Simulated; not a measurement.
# Co3NdB2, PBEsol: a self-consistent calculation at fixed positions

Program: an electronic-structure code (development build), plane waves with its own PAW datasets. The cell is a known structure type with other elements put in, at an estimated volume. It was generated, and needn't be a real material.

## Input

Lengths are in Å, energies in eV and positions fractional. Keys for the starting density, mixing and convergence are left out.

```yaml
crystal:
  lattice:
    - [2.57596093, 4.46169158, 0.0]
    - [-2.57596093, 4.46169158, 0.0]
    - [0.0, 0.0, 3.07451722]
  atoms:
    - { symbol: Co, position: [0.5, 0.5, 0.5] }
    - { symbol: Co, position: [0.5, 0.0, 0.5] }
    - { symbol: Co, position: [0.0, 0.5, 0.5] }
    - { symbol: Nd, position: [0.0, 0.0, 0.0] }
    - { symbol: B, position: [0.3333, 0.3334, 0.0] }
    - { symbol: B, position: [0.6666, 0.6667, 0.0] }
kpoints:
  mp_grid: { grid: [4, 4, 6], shift: [0.0, 0.0, 0.0] }
magnetization:
  spin_polarized: false
scf:
  occupations: { method: gaussian, width: 0.0321 }
  lower_state_search: "off"
hamiltonian:
  pseudopotentials: { kind: paw }
  xc: pbesol
basis:
  ecutwfc: 420
```

## Result

- Free energy: -22821.2376 eV per cell, -3803.5396 eV per atom (its zero depends on the PAW datasets)
- Energy extrapolated to zero smearing: -22821.2280 eV per cell
- Valence electrons: 71
- k-points at the start of the run: 28
- Spin: not polarised

Electrons near each atom are the smooth valence density's integral over a sphere (radii in Å: Co 1.39, Nd 1.40, B 1.15). The spheres may overlap, only waves up to 11 Å⁻¹ are summed, and the values aren't ionic charges.

| Atom | Electrons |
|---|---|
| Co 1 | 17.16 |
| Co 2 | 17.16 |
| Co 3 | 17.16 |
| Nd 4 | 11.67 |
| B 5 | 2.83 |
| B 6 | 2.83 |

Long-wave Fourier components of the smooth valence density, as its integral over the cell times exp(-iG·r), in electrons:

| h k l | d, Å | Re | Im |
|---|---|---|---|
| 0 1 0 | 4.462 | -7.18 | 0.00 |
| 1 0 0 | 4.462 | -7.18 | 0.00 |
| 1 1 0 | 4.462 | -7.18 | 0.00 |
| 0 0 1 | 3.075 | -28.7 | 0.00 |
| 1 -1 0 | 2.576 | -4.43 | 0.00 |
| 1 2 0 | 2.576 | -4.43 | 0.00 |
| 2 1 0 | 2.576 | -4.43 | 0.00 |
| 0 1 1 | 2.532 | 15.5 | 0.00 |
| 0 1 -1 | 2.532 | 15.5 | 0.00 |
| 1 0 1 | 2.532 | 15.5 | 0.00 |
| 1 0 -1 | 2.532 | 15.5 | 0.00 |
| 1 1 1 | 2.532 | 15.5 | 0.00 |
| 1 1 -1 | 2.532 | 15.5 | 0.00 |
| 0 2 0 | 2.231 | 34.5 | 0.00 |

This state isn't known to be the ground state.
